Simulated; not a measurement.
# O2C2PNH8, a composed functional: a self-consistent calculation at fixed positions

Program: an electronic-structure code (development build), plane waves with its own PAW datasets. The system is an isolated atom, molecule or cluster in a periodic box.

## Input

Lengths are in Å, energies in eV and positions fractional. Keys for the starting density, mixing and convergence are left out.

```yaml
crystal:
  lattice:
    - [12.88352, 0.0, 0.0]
    - [0.0, 13.331305, 0.0]
    - [0.0, 0.0, 11.431701]
  atoms:
    - { symbol: O, position: [0.450557839, 0.450626836, 0.546138939] }
    - { symbol: C, position: [0.384030165, 0.528189906, 0.493483063] }
    - { symbol: P, position: [0.510956306, 0.3789749, 0.442063681] }
    - { symbol: "N", position: [0.622138806, 0.376463224, 0.514541132] }
    - { symbol: C, position: [0.456672589, 0.623886256, 0.472382906] }
    - { symbol: O, position: [0.443941159, 0.683249283, 0.572801535] }
    - { symbol: H, position: [0.327759848, 0.554546054, 0.55425172] }
    - { symbol: H, position: [0.355420607, 0.504485753, 0.41356349] }
    - { symbol: H, position: [0.53511695, 0.461837718, 0.369385145] }
    - { symbol: H, position: [0.665528353, 0.434647422, 0.487605636] }
    - { symbol: H, position: [0.672240152, 0.316750717, 0.469332638] }
    - { symbol: H, position: [0.423452128, 0.647780427, 0.391619372] }
    - { symbol: H, position: [0.532971367, 0.597069495, 0.471399587] }
    - { symbol: H, position: [0.492000683, 0.663308462, 0.630614855] }
kpoints:
  mp_grid: { grid: [1, 1, 1], shift: [0.0, 0.0, 0.0] }
magnetization:
  spin_polarized: false
scf:
  occupations: { method: gaussian, width: 0.0117 }
  lower_state_search: "off"
hamiltonian:
  pseudopotentials: { kind: paw }
  xc: { exchange: r2scan, correlation: pbe }
basis:
  ecutwfc: 500
```

## Result

- Free energy: -2911.6039 eV per cell, -207.9717 eV per atom (its zero depends on the PAW datasets)
- Energy extrapolated to zero smearing: -2911.6039 eV per cell
- Valence electrons: 38
- k-points at the start of the run: 1
- Spin: not polarised

Electrons near each atom are the smooth valence density's integral over a sphere (radii in Å: O 0.95, C 1.06, P 1.39, N 1.02, H 0.66). The spheres may overlap, only waves up to 11 Å⁻¹ are summed, and the values aren't ionic charges.

| Atom | Electrons |
|---|---|
| O 1 | 5.89 |
| C 2 | 4.71 |
| P 3 | 5.95 |
| N 4 | 5.39 |
| C 5 | 4.84 |
| O 6 | 6.05 |
| H 7 | 0.92 |
| H 8 | 0.98 |
| H 9 | 0.79 |
| H 10 | 1.00 |
| H 11 | 0.76 |
| H 12 | 0.92 |
| H 13 | 0.96 |
| H 14 | 1.12 |

Long-wave Fourier components of the smooth valence density, as its integral over the cell times exp(-iG·r), in electrons:

| h k l | d, Å | Re | Im |
|---|---|---|---|
| 0 1 0 | 13.331 | -27.5 | 1.26 |
| 1 0 0 | 12.883 | -31.9 | -3.94 |
| 0 0 1 | 11.432 | -34.4 | 1.22 |
| 1 1 0 | 9.264 | 29.5 | 1.42 |
| 1 -1 0 | 9.264 | 16.1 | 5.62 |
| 0 1 1 | 8.678 | 22.5 | -0.95 |
| 0 1 -1 | 8.678 | 27.5 | -0.60 |
| 1 0 1 | 8.551 | 29.7 | 2.27 |
| 1 0 -1 | 8.551 | 27.7 | 4.52 |
| 1 1 1 | 7.197 | -24.9 | -0.83 |
| 1 1 -1 | 7.197 | -28.6 | -2.18 |
| 1 -1 1 | 7.197 | -17.4 | -5.13 |
| 1 -1 -1 | 7.197 | -11.7 | -4.43 |
| 0 2 0 | 6.666 | 6.41 | 1.79 |

This state isn't known to be the ground state.
